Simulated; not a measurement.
# Hf2RuO4, r2SCAN: a self-consistent calculation at fixed positions

Program: an electronic-structure code (development build), plane waves with its own PAW datasets. The cell is a known structure type with other elements put in, at an estimated volume. It was generated, and needn't be a real material.

## Input

Lengths are in Å, energies in eV and positions fractional. Keys for the starting density, mixing and convergence are left out.

```yaml
crystal:
  lattice:
    - [0.0, 3.54142092, 0.0]
    - [3.54142092, 0.0, 0.0]
    - [1.77071046, 1.77071046, -5.8102732]
  atoms:
    - { symbol: Hf, position: [0.3538, 0.3538, 0.2924] }
    - { symbol: Hf, position: [0.6462, 0.6462, 0.7076] }
    - { symbol: Ru, position: [0.0, 0.0, 0.0] }
    - { symbol: O, position: [0.5, 0.0, 0.0] }
    - { symbol: O, position: [0.0, 0.5, 0.0] }
    - { symbol: O, position: [0.163, 0.163, 0.674] }
    - { symbol: O, position: [0.837, 0.837, 0.326] }
kpoints:
  mp_grid: { grid: [5, 5, 3], shift: [0.0, 0.0, 0.0] }
magnetization:
  spin_polarized: false
scf:
  occupations: { method: tetrahedron }
  lower_state_search: "off"
hamiltonian:
  pseudopotentials: { kind: paw }
  xc: r2scan
basis:
  ecutwfc: 500
```

## Result

- Free energy: -39628.0472 eV per cell, -5661.1496 eV per atom (its zero depends on the PAW datasets)
- Valence electrons: 92
- k-points at the start of the run: 24
- Spin: not polarised

Electrons near each atom are the smooth valence density's integral over a sphere (radii in Å: Hf 1.40, Ru 1.40, O 0.95). The spheres may overlap, only waves up to 11 Å⁻¹ are summed, and the values aren't ionic charges.

| Atom | Electrons |
|---|---|
| Hf 1 | 23.88 |
| Hf 2 | 23.88 |
| Ru 3 | 18.16 |
| O 4 | 6.13 |
| O 5 | 6.13 |
| O 6 | 5.80 |
| O 7 | 5.80 |

Long-wave Fourier components of the smooth valence density, as its integral over the cell times exp(-iG·r), in electrons:

| h k l | d, Å | Re | Im |
|---|---|---|---|
| 0 0 1 | 5.810 | 7.67 | 0.00 |
| 0 1 0 | 3.388 | -7.03 | 0.00 |
| 0 1 1 | 3.388 | -7.03 | 0.00 |
| 1 0 0 | 3.388 | -7.03 | 0.00 |
| 1 0 1 | 3.388 | -7.03 | 0.00 |
| 0 0 2 | 2.905 | -16.1 | 0.00 |
| 0 1 2 | 2.614 | 29.5 | 0.00 |
| 0 1 -1 | 2.614 | 29.5 | 0.00 |
| 1 0 2 | 2.614 | 29.5 | 0.00 |
| 1 0 -1 | 2.614 | 29.5 | 0.00 |
| 1 1 1 | 2.504 | 38.2 | 0.00 |
| 1 -1 0 | 2.504 | 38.2 | 0.00 |
| 1 1 0 | 2.300 | -10.6 | 0.00 |
| 1 1 2 | 2.300 | -10.6 | 0.00 |

This state isn't known to be the ground state.
